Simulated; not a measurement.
# YbO3Co, r2SCAN: a self-consistent calculation at fixed positions

Program: an electronic-structure code (development build), plane waves with its own PAW datasets. The cell is a known structure type with other elements put in, at an estimated volume. It was generated, and needn't be a real material.

## Input

Lengths are in Å, energies in eV and positions fractional. Keys for the starting density, mixing and convergence are left out.

```yaml
crystal:
  lattice:
    - [3.684565, 0.0, 0.0]
    - [0.0, 3.684565, 0.0]
    - [0.0, 0.0, 3.684565]
  atoms:
    - { symbol: Yb, position: [0.0, 0.0, 0.0] }
    - { symbol: O, position: [0.5, 0.5, 0.0] }
    - { symbol: O, position: [0.0, 0.5, 0.5] }
    - { symbol: O, position: [0.5, 0.0, 0.5] }
    - { symbol: Co, position: [0.5, 0.5, 0.5] }
kpoints:
  mp_grid: { grid: [5, 5, 5], shift: [0.5, 0.5, 0.5] }
magnetization:
  spin_polarized: false
scf:
  occupations: { method: cold, width: 0.0212 }
  lower_state_search: standard
hamiltonian:
  pseudopotentials: { kind: paw }
  xc: r2scan
basis:
  ecutwfc: 500
```

## Result

- Free energy: -20645.7787 eV per cell, -4129.1557 eV per atom (its zero depends on the PAW datasets)
- Energy extrapolated to zero smearing: -20645.7783 eV per cell
- Valence electrons: 59
- k-points at the start of the run: 10
- Spin: not polarised

Electrons near each atom are the smooth valence density's integral over a sphere (radii in Å: Yb 1.40, O 0.95, Co 1.39). The spheres may overlap, only waves up to 11 Å⁻¹ are summed, and the values aren't ionic charges.

| Atom | Electrons |
|---|---|
| Yb 1 | 21.83 |
| O 2 | 5.79 |
| O 3 | 5.79 |
| O 4 | 5.79 |
| Co 5 | 18.57 |

Long-wave Fourier components of the smooth valence density, as its integral over the cell times exp(-iG·r), in electrons:

| h k l | d, Å | Re | Im |
|---|---|---|---|
| 0 0 1 | 3.685 | -0.36 | 0.00 |
| 0 1 0 | 3.685 | -0.36 | 0.00 |
| 1 0 0 | 3.685 | -0.36 | 0.00 |
| 0 1 1 | 2.605 | 22.3 | 0.00 |
| 0 1 -1 | 2.605 | 22.3 | 0.00 |
| 1 0 1 | 2.605 | 22.3 | 0.00 |
| 1 0 -1 | 2.605 | 22.3 | 0.00 |
| 1 1 0 | 2.605 | 22.3 | 0.00 |
| 1 -1 0 | 2.605 | 22.3 | 0.00 |
| 1 1 1 | 2.127 | 12.5 | 0.00 |
| 1 1 -1 | 2.127 | 12.5 | 0.00 |
| 1 -1 1 | 2.127 | 12.5 | 0.00 |
| 1 -1 -1 | 2.127 | 12.5 | 0.00 |
| 0 0 2 | 1.842 | 27.7 | 0.00 |

This state isn't known to be the ground state.
